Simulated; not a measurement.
# Sb4Ti4P4, a composed functional: a self-consistent calculation at fixed positions

Program: an electronic-structure code (development build), plane waves with its own PAW datasets. The cell is a known structure type with other elements put in, at an estimated volume. It was generated, and needn't be a real material.

## Input

Lengths are in Å, energies in eV and positions fractional. Keys for the starting density, mixing and convergence are left out.

```yaml
crystal:
  lattice:
    - [-5.244735, 0.0, 0.0]
    - [2.622367, 0.0, 9.149049]
    - [2.622367, 4.703273, 0.0]
  atoms:
    - { symbol: Sb, position: [0.54823, 0.09646, 0.25] }
    - { symbol: Sb, position: [0.70177, 0.40354, 0.25] }
    - { symbol: Sb, position: [0.45177, 0.90354, 0.75] }
    - { symbol: Sb, position: [0.29823, 0.59646, 0.75] }
    - { symbol: Ti, position: [0.99921, 0.99842, 0.25] }
    - { symbol: Ti, position: [0.25079, 0.50158, 0.25] }
    - { symbol: Ti, position: [0.00079, 0.00158, 0.75] }
    - { symbol: Ti, position: [0.74921, 0.49842, 0.75] }
    - { symbol: P, position: [0.2952, 0.25, 0.5904] }
    - { symbol: P, position: [0.9548, 0.25, 0.9096] }
    - { symbol: P, position: [0.7048, 0.75, 0.4096] }
    - { symbol: P, position: [0.0452, 0.75, 0.0904] }
kpoints:
  mp_grid: { grid: [4, 2, 4], shift: [0.0, 0.0, 0.0] }
magnetization:
  spin_polarized: false
scf:
  occupations: { method: fermi_dirac, width: 0.044 }
  lower_state_search: "off"
hamiltonian:
  pseudopotentials: { kind: paw }
  xc: { exchange: r2scan, correlation: pbe }
basis:
  ecutwfc: 500
```

## Result

- Free energy: -39052.2033 eV per cell, -3254.3503 eV per atom (its zero depends on the PAW datasets)
- Energy extrapolated to zero smearing: -39052.1934 eV per cell
- Valence electrons: 128
- k-points at the start of the run: 14
- Spin: not polarised

Electrons near each atom are the smooth valence density's integral over a sphere (radii in Å: Sb 1.40, Ti 1.40, P 1.39). The spheres may overlap, only waves up to 11 Å⁻¹ are summed, and the values aren't ionic charges.

| Atom | Electrons |
|---|---|
| Sb 1 | 13.25 |
| Sb 2 | 13.25 |
| Sb 3 | 13.25 |
| Sb 4 | 13.25 |
| Ti 5 | 11.00 |
| Ti 6 | 11.00 |
| Ti 7 | 11.00 |
| Ti 8 | 11.00 |
| P 9 | 4.29 |
| P 10 | 4.29 |
| P 11 | 4.29 |
| P 12 | 4.29 |

Long-wave Fourier components of the smooth valence density, as its integral over the cell times exp(-iG·r), in electrons:

| h k l | d, Å | Re | Im |
|---|---|---|---|
| 0 2 0 | 4.574 | 41.1 | 0.00 |
| 1 0 0 | 4.444 | -5.87 | 0.00 |
| 1 0 -1 | 4.444 | -5.87 | 0.00 |
| 1 -1 0 | 4.444 | -5.87 | 0.00 |
| 1 -1 -1 | 4.444 | 5.87 | 0.00 |
| 0 1 -1 | 4.183 | 18.6 | 0.00 |
| 0 1 1 | 4.183 | -18.6 | 0.00 |
| 1 1 -1 | 3.663 | -17.3 | 0.00 |
| 1 1 0 | 3.663 | 17.3 | 0.00 |
| 1 -2 -1 | 3.663 | 17.3 | 0.00 |
| 1 -2 0 | 3.663 | 17.3 | 0.00 |
| 1 2 0 | 2.859 | -6.37 | 0.00 |
| 1 2 -1 | 2.859 | -6.37 | 0.00 |
| 1 -3 0 | 2.859 | -6.37 | 0.00 |

This state isn't known to be the ground state.
